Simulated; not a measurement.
# Ru2GdB2, PBE: a self-consistent calculation at fixed positions

Program: an electronic-structure code (development build), plane waves with its own PAW datasets. The cell is a known structure type with other elements put in, then strained and with its atoms displaced. It was generated, and needn't be a real material.

## Input

Lengths are in Å, energies in eV and positions fractional. Keys for the starting density, mixing and convergence are left out.

```yaml
crystal:
  lattice:
    - [-0.039359, 3.880469, 0.085124]
    - [3.927459, -0.039359, -0.014296]
    - [1.960514, 1.822522, -4.586719]
  atoms:
    - { symbol: Ru, position: [0.740101, 0.159254, 0.5732] }
    - { symbol: Ru, position: [0.26423, 0.716664, 0.487736] }
    - { symbol: Gd, position: [0.01349, 0.97349, 0.046567] }
    - { symbol: B, position: [0.385182, 0.457967, 0.240996] }
    - { symbol: B, position: [0.597028, 0.583095, 0.770555] }
kpoints:
  mp_grid: { grid: [5, 5, 4], shift: [0.0, 0.5, 0.0] }
magnetization:
  spin_polarized: true
scf:
  occupations: { method: fermi_dirac }
hamiltonian:
  pseudopotentials: { kind: paw }
  xc: pbe
basis:
  ecutwfc: 420
```

## Result

- Free energy: -21401.8707 eV per cell, -4280.3741 eV per atom (its zero depends on the PAW datasets)
- Energy extrapolated to zero smearing: -21401.8116 eV per cell
- Valence electrons: 56
- k-points at the start of the run: 51
- Spin: collinear
- Total spin moment of the cell: about 7.0 μB

Electrons near each atom are the smooth valence density's integral over a sphere (radii in Å: Ru 1.40, Gd 1.40, B 1.15). The spheres may overlap, only waves up to 11 Å⁻¹ are summed, and the values aren't ionic charges. The spin moments are the program's own, from other spheres that don't overlap.

| Atom | Electrons | Spin moment, μB |
|---|---|---|
| Ru 1 | 15.36 | -0.04 |
| Ru 2 | 15.58 | -0.03 |
| Gd 3 | 15.90 | 6.87 |
| B 4 | 2.93 | 0.00 |
| B 5 | 2.85 | 0.00 |

Long-wave Fourier components of the smooth valence density, as its integral over the cell times exp(-iG·r), in electrons:

| h k l | d, Å | Re | Im |
|---|---|---|---|
| 0 0 1 | 4.619 | -10.6 | 0.67 |
| 1 0 0 | 3.631 | 7.52 | -1.16 |
| 0 1 1 | 3.622 | 12.4 | -0.84 |
| 0 1 0 | 3.605 | 12.4 | 3.96 |
| 1 0 1 | 3.521 | 4.49 | -3.56 |
| 1 -1 0 | 2.787 | -4.74 | 5.14 |
| 1 1 1 | 2.732 | -5.86 | -5.55 |
| 1 0 -1 | 2.463 | 14.6 | 2.81 |
| 0 1 2 | 2.431 | 3.79 | -3.81 |
| 1 -1 -1 | 2.425 | 22.8 | -3.01 |
| 0 1 -1 | 2.415 | 2.48 | -0.02 |
| 1 1 0 | 2.378 | 22.4 | 5.92 |
| 1 0 2 | 2.362 | 13.6 | -7.63 |
| 1 -1 1 | 2.349 | 18.8 | -11.7 |

This state isn't known to be the ground state.
